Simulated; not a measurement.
# Cs2Fe4S6, PBEsol with spin-orbit coupling: a self-consistent calculation at fixed positions

Program: an electronic-structure code (development build), plane waves with its own PAW datasets. The cell is a known structure type with other elements put in, then strained and with its atoms displaced. It was generated, and needn't be a real material.

## Input

Lengths are in Å, energies in eV and positions fractional. Keys for the starting density, mixing and convergence are left out.

```yaml
crystal:
  lattice:
    - [4.436606, 5.649293, 0.022386]
    - [4.291272, -5.535509, 0.134316]
    - [-0.094305, 0.052737, -5.458693]
  atoms:
    - { symbol: Cs, position: [0.713928, 0.326781, 0.762826] }
    - { symbol: Cs, position: [0.312123, 0.698471, 0.217254] }
    - { symbol: Fe, position: [0.844288, 0.82006, 0.984099] }
    - { symbol: Fe, position: [0.140211, 0.111993, 0.505408] }
    - { symbol: Fe, position: [0.172934, 0.169437, 0.018861] }
    - { symbol: Fe, position: [0.853371, 0.859334, 0.544154] }
    - { symbol: S, position: [0.571579, 0.838502, 0.731338] }
    - { symbol: S, position: [0.423729, 0.210199, 0.242195] }
    - { symbol: S, position: [0.839489, 0.605501, 0.245729] }
    - { symbol: S, position: [0.15922, 0.341032, 0.740485] }
    - { symbol: S, position: [0.107103, 0.871489, 0.705074] }
    - { symbol: S, position: [0.907539, 0.1043, 0.228525] }
kpoints:
  mp_grid: { grid: [3, 3, 4], shift: [0.5, 0.0, 0.5] }
magnetization:
  noncollinear: true
  spin_orbit: true
scf:
  occupations: { method: fermi_dirac }
hamiltonian:
  pseudopotentials: { kind: paw_fr }
  xc: pbesol
basis:
  ecutwfc: 420
```

## Result

- Free energy: -34291.2210 eV per cell, -2857.6017 eV per atom (its zero depends on the PAW datasets)
- Energy extrapolated to zero smearing: -34291.0528 eV per cell
- Valence electrons: 118
- k-points at the start of the run: 18
- Spin: spinor wavefunctions, with every site's spin moment under 0.01 μB

Electrons near each atom are the smooth valence density's integral over a sphere (radii in Å: Cs 1.40, Fe 1.40, S 1.32). The spheres may overlap, only waves up to 11 Å⁻¹ are summed, and the values aren't ionic charges.

| Atom | Electrons |
|---|---|
| Cs 1 | 6.71 |
| Cs 2 | 6.71 |
| Fe 3 | 15.95 |
| Fe 4 | 16.64 |
| Fe 5 | 16.35 |
| Fe 6 | 16.30 |
| S 7 | 5.24 |
| S 8 | 5.29 |
| S 9 | 5.35 |
| S 10 | 5.74 |
| S 11 | 5.81 |
| S 12 | 5.47 |

Long-wave Fourier components of the smooth valence density, as its integral over the cell times exp(-iG·r), in electrons:

| h k l | d, Å | Re | Im |
|---|---|---|---|
| 1 0 0 | 6.967 | 33.9 | -0.56 |
| 0 1 0 | 6.790 | 33.4 | 1.58 |
| 1 -1 0 | 5.590 | 52.3 | -5.01 |
| 0 0 1 | 5.455 | 1.01 | 4.05 |
| 1 1 0 | 4.361 | -13.5 | -2.00 |
| 0 1 -1 | 4.338 | -4.76 | -5.13 |
| 1 0 -1 | 4.328 | 3.55 | -3.21 |
| 1 0 1 | 4.263 | -10.3 | 2.69 |
| 0 1 1 | 4.172 | -9.82 | 1.68 |
| 1 -1 1 | 3.945 | -1.96 | 3.30 |
| 1 -1 -1 | 3.865 | 0.85 | -2.20 |
| 2 0 0 | 3.483 | -20.2 | 1.96 |
| 1 1 -1 | 3.467 | -7.16 | 2.61 |
| 2 -1 0 | 3.460 | 33.8 | -4.36 |

A later search on this cell and these settings reached a state 69 meV per atom lower, so the state above isn't the ground state.
